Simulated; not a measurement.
# H2Cd2O8, PBEsol: a self-consistent calculation at fixed positions

Program: an electronic-structure code (development build), plane waves with its own PAW datasets. The cell is a known structure type with other elements put in, then strained and with its atoms displaced. It was generated, and needn't be a real material.

## Input

Lengths are in Å, energies in eV and positions fractional. Keys for the starting density, mixing and convergence are left out.

```yaml
crystal:
  lattice:
    - [4.794514, -0.023079, 0.08206]
    - [-0.02688, 5.777442, -0.010427]
    - [-0.04183, -0.008428, 4.98907]
  atoms:
    - { symbol: H, position: [0.996946, 0.177453, 0.234629] }
    - { symbol: H, position: [0.989044, 0.823191, 0.751188] }
    - { symbol: Cd, position: [0.511428, 0.704031, 0.245183] }
    - { symbol: Cd, position: [0.513446, 0.299449, 0.76197] }
    - { symbol: O, position: [0.196403, 0.084698, 0.945093] }
    - { symbol: O, position: [0.789112, 0.096559, 0.552039] }
    - { symbol: O, position: [0.794721, 0.900692, 0.051565] }
    - { symbol: O, position: [0.19627, 0.902142, 0.446395] }
    - { symbol: O, position: [0.25204, 0.372788, 0.372618] }
    - { symbol: O, position: [0.758054, 0.371721, 0.108112] }
    - { symbol: O, position: [0.76686, 0.61926, 0.616815] }
    - { symbol: O, position: [0.229708, 0.631739, 0.889709] }
kpoints:
  mp_grid: { grid: [4, 3, 4], shift: [0.5, 0.0, 0.5] }
magnetization:
  spin_polarized: false
scf:
  occupations: { method: gaussian, width: 0.0286 }
  lower_state_search: "off"
hamiltonian:
  pseudopotentials: { kind: paw }
  xc: pbesol
basis:
  ecutwfc: 420
```

## Result

- Free energy: -20853.7615 eV per cell, -1737.8135 eV per atom (its zero depends on the PAW datasets)
- Energy extrapolated to zero smearing: -20853.7565 eV per cell
- Valence electrons: 90
- k-points at the start of the run: 24
- Spin: not polarised

Electrons near each atom are the smooth valence density's integral over a sphere (radii in Å: H 0.66, Cd 1.40, O 0.95). The spheres may overlap, only waves up to 11 Å⁻¹ are summed, and the values aren't ionic charges.

| Atom | Electrons |
|---|---|
| H 1 | 0.33 |
| H 2 | 0.34 |
| Cd 3 | 18.82 |
| Cd 4 | 18.81 |
| O 5 | 5.23 |
| O 6 | 5.26 |
| O 7 | 5.29 |
| O 8 | 5.22 |
| O 9 | 5.23 |
| O 10 | 5.29 |
| O 11 | 5.26 |
| O 12 | 5.24 |

Long-wave Fourier components of the smooth valence density, as its integral over the cell times exp(-iG·r), in electrons:

| h k l | d, Å | Re | Im |
|---|---|---|---|
| 0 1 0 | 5.777 | -6.89 | 0.46 |
| 0 0 1 | 4.989 | 2.41 | -0.18 |
| 1 0 0 | 4.795 | -24.1 | 2.92 |
| 0 1 -1 | 3.782 | -22.7 | -0.24 |
| 0 1 1 | 3.770 | 21.7 | -0.44 |
| 1 -1 0 | 3.707 | 12.4 | -1.74 |
| 1 1 0 | 3.673 | 13.7 | -0.17 |
| 1 0 1 | 3.472 | -1.79 | 0.59 |
| 1 0 -1 | 3.442 | -0.24 | -0.64 |
| 1 -1 1 | 2.988 | 26.2 | -2.80 |
| 1 1 1 | 2.964 | -23.9 | 2.30 |
| 1 -1 -1 | 2.963 | -26.2 | 2.08 |
| 1 1 -1 | 2.951 | 25.7 | -2.06 |
| 0 2 0 | 2.889 | -16.2 | 0.82 |

This state isn't known to be the ground state.
